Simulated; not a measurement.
# VSrNi2, HSE06: a self-consistent calculation at fixed positions

Program: an electronic-structure code (development build), plane waves with its own PAW datasets. The cell is a known structure type with other elements put in, at an estimated volume. It was generated, and needn't be a real material.

## Input

Lengths are in Å, energies in eV and positions fractional. Keys for the starting density, mixing and convergence are left out.

```yaml
crystal:
  lattice:
    - [2.04480198, 3.54169753, 0.0]
    - [-2.04480198, 3.54169753, 0.0]
    - [0.0, -2.36113135, 5.08287734]
  atoms:
    - { symbol: V, position: [0.5, 0.5, 0.5], spin: 2.0 }
    - { symbol: Sr, position: [0.0, 0.0, 0.0], spin: 0.0 }
    - { symbol: Ni, position: [0.1888, 0.1888, 0.5664], spin: -2.0 }
    - { symbol: Ni, position: [0.8112, 0.8112, 0.4336], spin: 2.0 }
kpoints:
  mp_grid: { grid: [5, 5, 4], shift: [0, 0, 0] }
magnetization:
  spin_polarized: true
scf:
  occupations: { method: fermi_dirac, width: 0.0171 }
hamiltonian:
  pseudopotentials: { kind: paw }
  xc: hse06
basis:
  ecutwfc: 420
```

## Result

- Free energy: -18132.7329 eV per cell, -4533.1832 eV per atom (its zero depends on the PAW datasets)
- Energy extrapolated to zero smearing: -18132.7322 eV per cell
- Valence electrons: 59
- k-points at the start of the run: 33
- Spin: collinear
- Total spin moment of the cell: about 2.0 μB

Electrons near each atom are the smooth valence density's integral over a sphere (radii in Å: V 1.40, Sr 1.40, Ni 1.38). The spheres may overlap, only waves up to 11 Å⁻¹ are summed, and the values aren't ionic charges. The spin moments are the program's own, from other spheres that don't overlap.

| Atom | Electrons | Spin moment, μB |
|---|---|---|
| V 1 | 12.30 | 1.82 |
| Sr 2 | 8.15 | 0.03 |
| Ni 3 | 17.98 | -0.33 |
| Ni 4 | 17.98 | -0.33 |

Long-wave Fourier components of the smooth valence density, as its integral over the cell times exp(-iG·r), in electrons:

| h k l | d, Å | Re | Im |
|---|---|---|---|
| 0 0 1 | 5.083 | -33.4 | 0.00 |
| 0 1 0 | 3.450 | 7.26 | 0.00 |
| 1 1 -1 | 3.450 | 7.26 | 0.00 |
| 1 0 0 | 3.450 | 7.26 | 0.00 |
| 0 1 -1 | 3.212 | -6.60 | 0.00 |
| 1 1 0 | 3.212 | -6.60 | 0.00 |
| 1 0 -1 | 3.212 | -6.60 | 0.00 |
| 0 1 1 | 2.595 | 12.0 | 0.00 |
| 1 0 1 | 2.595 | 12.0 | 0.00 |
| 1 1 -2 | 2.595 | 12.0 | 0.00 |
| 0 0 2 | 2.541 | 27.6 | 0.00 |
| 1 1 1 | 2.311 | 18.4 | 0.00 |
| 0 1 -2 | 2.311 | 18.4 | 0.00 |
| 1 0 -2 | 2.311 | 18.4 | 0.00 |

This state isn't known to be the ground state.
